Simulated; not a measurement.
# Nb6Ir2, PBE: a self-consistent calculation at fixed positions

Program: an electronic-structure code (development build), plane waves with its own PAW datasets. The cell is a known structure type with other elements put in, at an estimated volume. It was generated, and needn't be a real material.

## Input

Lengths are in Å, energies in eV and positions fractional. Keys for the starting density, mixing and convergence are left out.

```yaml
crystal:
  lattice:
    - [5.127198, 0.0, 0.0]
    - [0.0, 5.127198, 0.0]
    - [0.0, 0.0, 5.127198]
  atoms:
    - { symbol: Nb, position: [0.25, 0.0, 0.5] }
    - { symbol: Nb, position: [0.5, 0.75, 0.0] }
    - { symbol: Nb, position: [0.75, 0.0, 0.5] }
    - { symbol: Nb, position: [0.5, 0.25, 0.0] }
    - { symbol: Nb, position: [0.0, 0.5, 0.75] }
    - { symbol: Nb, position: [0.0, 0.5, 0.25] }
    - { symbol: Ir, position: [0.0, 0.0, 0.0] }
    - { symbol: Ir, position: [0.5, 0.5, 0.5] }
kpoints:
  mp_grid: { grid: [4, 4, 4], shift: [0.0, 0.0, 0.0] }
magnetization:
  spin_polarized: false
scf:
  occupations: { method: cold, width: 0.0276 }
  lower_state_search: "off"
hamiltonian:
  pseudopotentials: { kind: paw }
  xc: pbe
basis:
  ecutwfc: 420
```

## Result

- Free energy: -51187.8551 eV per cell, -6398.4819 eV per atom (its zero depends on the PAW datasets)
- Energy extrapolated to zero smearing: -51187.8544 eV per cell
- Valence electrons: 112
- k-points at the start of the run: 10
- Spin: not polarised

Electrons near each atom are the smooth valence density's integral over a sphere (radii in Å: Nb 1.40, Ir 1.40). The spheres may overlap, only waves up to 11 Å⁻¹ are summed, and the values aren't ionic charges.

| Atom | Electrons |
|---|---|
| Nb 1 | 11.56 |
| Nb 2 | 11.56 |
| Nb 3 | 11.56 |
| Nb 4 | 11.56 |
| Nb 5 | 11.56 |
| Nb 6 | 11.56 |
| Ir 7 | 16.09 |
| Ir 8 | 16.09 |

Long-wave Fourier components of the smooth valence density, as its integral over the cell times exp(-iG·r), in electrons:

| h k l | d, Å | Re | Im |
|---|---|---|---|
| 0 1 1 | 3.626 | 6.94 | 0.00 |
| 0 1 -1 | 3.626 | 6.94 | 0.00 |
| 1 0 1 | 3.626 | 6.94 | 0.00 |
| 1 0 -1 | 3.626 | 6.94 | 0.00 |
| 1 1 0 | 3.626 | 6.94 | 0.00 |
| 1 -1 0 | 3.626 | 6.94 | 0.00 |
| 0 0 2 | 2.564 | 28.0 | 0.00 |
| 0 2 0 | 2.564 | 28.0 | 0.00 |
| 2 0 0 | 2.564 | 28.0 | 0.00 |
| 0 1 2 | 2.293 | 18.8 | 0.00 |
| 0 1 -2 | 2.293 | 18.8 | 0.00 |
| 0 2 1 | 2.293 | -18.8 | 0.00 |
| 0 2 -1 | 2.293 | -18.8 | 0.00 |
| 1 0 2 | 2.293 | -18.8 | 0.00 |

This state isn't known to be the ground state.
